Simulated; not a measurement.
# Rh3ErB, r2SCAN: a self-consistent calculation at fixed positions

Program: an electronic-structure code (development build), plane waves with its own PAW datasets. The cell is a known structure type with other elements put in, at an estimated volume. It was generated, and needn't be a real material.

## Input

Lengths are in Å, energies in eV and positions fractional. Keys for the starting density, mixing and convergence are left out.

```yaml
crystal:
  lattice:
    - [4.090705, 0.0, 0.0]
    - [0.0, 4.090705, 0.0]
    - [0.0, 0.0, 4.090705]
  atoms:
    - { symbol: Rh, position: [0.0, 0.5, 0.5] }
    - { symbol: Rh, position: [0.5, 0.0, 0.5] }
    - { symbol: Rh, position: [0.5, 0.5, 0.0] }
    - { symbol: Er, position: [0.0, 0.0, 0.0] }
    - { symbol: B, position: [0.5, 0.5, 0.5] }
kpoints:
  mp_grid: { grid: [5, 5, 5], shift: [0.0, 0.0, 0.0] }
magnetization:
  spin_polarized: false
scf:
  occupations: { method: fermi_dirac }
  lower_state_search: standard
hamiltonian:
  pseudopotentials: { kind: paw }
  xc: r2scan
basis:
  ecutwfc: 500
```

## Result

- Free energy: -31502.4158 eV per cell, -6300.4832 eV per atom (its zero depends on the PAW datasets)
- Energy extrapolated to zero smearing: -31502.1778 eV per cell
- Valence electrons: 76
- k-points at the start of the run: 63 (the crystal's symmetry wasn't imposed)
- Spin: not polarised

Electrons near each atom are the smooth valence density's integral over a sphere (radii in Å: Rh 1.40, Er 1.40, B 1.15). The spheres may overlap, only waves up to 11 Å⁻¹ are summed, and the values aren't ionic charges.

| Atom | Electrons |
|---|---|
| Rh 1 | 16.64 |
| Rh 2 | 16.64 |
| Rh 3 | 16.64 |
| Er 4 | 20.15 |
| B 5 | 3.68 |

Long-wave Fourier components of the smooth valence density, as its integral over the cell times exp(-iG·r), in electrons:

| h k l | d, Å | Re | Im |
|---|---|---|---|
| 0 0 1 | 4.091 | 2.07 | 0.00 |
| 0 1 0 | 4.091 | 2.07 | 0.00 |
| 1 0 0 | 4.091 | 2.07 | 0.00 |
| 0 1 1 | 2.893 | 5.01 | 0.00 |
| 0 1 -1 | 2.893 | 5.01 | 0.00 |
| 1 0 1 | 2.893 | 5.01 | 0.00 |
| 1 0 -1 | 2.893 | 5.01 | 0.00 |
| 1 1 0 | 2.893 | 5.01 | 0.00 |
| 1 -1 0 | 2.893 | 5.01 | 0.00 |
| 1 1 1 | 2.362 | 36.3 | 0.00 |
| 1 1 -1 | 2.362 | 36.3 | 0.00 |
| 1 -1 1 | 2.362 | 36.3 | 0.00 |
| 1 -1 -1 | 2.362 | 36.3 | 0.00 |
| 0 0 2 | 2.045 | 31.6 | 0.00 |

This state isn't known to be the ground state.
